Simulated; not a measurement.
# Au2Yb2Sb2, PBE: a self-consistent calculation at fixed positions

Program: an electronic-structure code (development build), plane waves with its own PAW datasets. The cell is strained, with displaced atoms. It was generated, and needn't be a real material.

## Input

Lengths are in Å, energies in eV and positions fractional. Keys for the starting density, mixing and convergence are left out.

```yaml
crystal:
  lattice:
    - [4.605653, -0.078982, -0.081057]
    - [-2.371227, 3.983365, -0.004981]
    - [-0.135094, -0.087581, 7.772125]
  atoms:
    - { symbol: Au, position: [0.309068, 0.677048, 0.037496] }
    - { symbol: Au, position: [0.668385, 0.345649, 0.551574] }
    - { symbol: Yb, position: [0.0174, 0.997084, 0.235244] }
    - { symbol: Yb, position: [0.005693, 0.980094, 0.745818] }
    - { symbol: Sb, position: [0.358699, 0.692441, 0.463478] }
    - { symbol: Sb, position: [0.649442, 0.355803, 0.968397] }
kpoints:
  mp_grid: { grid: [5, 5, 3], shift: [0.0, 0.5, 0.5] }
magnetization:
  spin_polarized: false
scf:
  occupations: { method: fermi_dirac }
  lower_state_search: "off"
hamiltonian:
  pseudopotentials: { kind: paw }
  xc: pbe
basis:
  ecutwfc: 420
```

## Result

- Free energy: -66861.9679 eV per cell, -11143.6613 eV per atom (its zero depends on the PAW datasets)
- Energy extrapolated to zero smearing: -66861.9080 eV per cell
- Valence electrons: 116
- k-points at the start of the run: 38
- Spin: not polarised

Electrons near each atom are the smooth valence density's integral over a sphere (radii in Å: Au 1.40, Yb 1.40, Sb 1.40). The spheres may overlap, only waves up to 11 Å⁻¹ are summed, and the values aren't ionic charges.

| Atom | Electrons |
|---|---|
| Au 1 | 18.01 |
| Au 2 | 17.98 |
| Yb 3 | 22.08 |
| Yb 4 | 22.10 |
| Sb 5 | 13.26 |
| Sb 6 | 13.32 |

Long-wave Fourier components of the smooth valence density, as the integral over the cell of the density times exp(-iG·r), in electrons:

| h k l | d, Å | Re | Im |
|---|---|---|---|
| 0 0 1 | 7.767 | 1.99 | 1.18 |
| 1 -1 0 | 4.036 | 13.1 | -8.88 |
| 0 1 0 | 3.941 | 12.7 | 5.35 |
| 1 0 0 | 3.915 | 12.2 | -3.26 |
| 0 0 2 | 3.884 | 6.08 | -10.5 |
| 1 -1 -1 | 3.610 | -10.5 | 1.90 |
| 1 0 -1 | 3.556 | 14.4 | -7.17 |
| 1 -1 1 | 3.554 | 10.9 | 3.59 |
| 0 1 -1 | 3.549 | -8.13 | 6.57 |
| 0 1 1 | 3.482 | 8.01 | 3.50 |
| 1 0 1 | 3.438 | -8.10 | -8.05 |
| 1 -1 -2 | 2.825 | -44.7 | 3.11 |
| 1 0 -2 | 2.817 | -49.5 | 4.14 |
| 0 1 -2 | 2.800 | -46.0 | 1.36 |

This state isn't known to be the ground state.
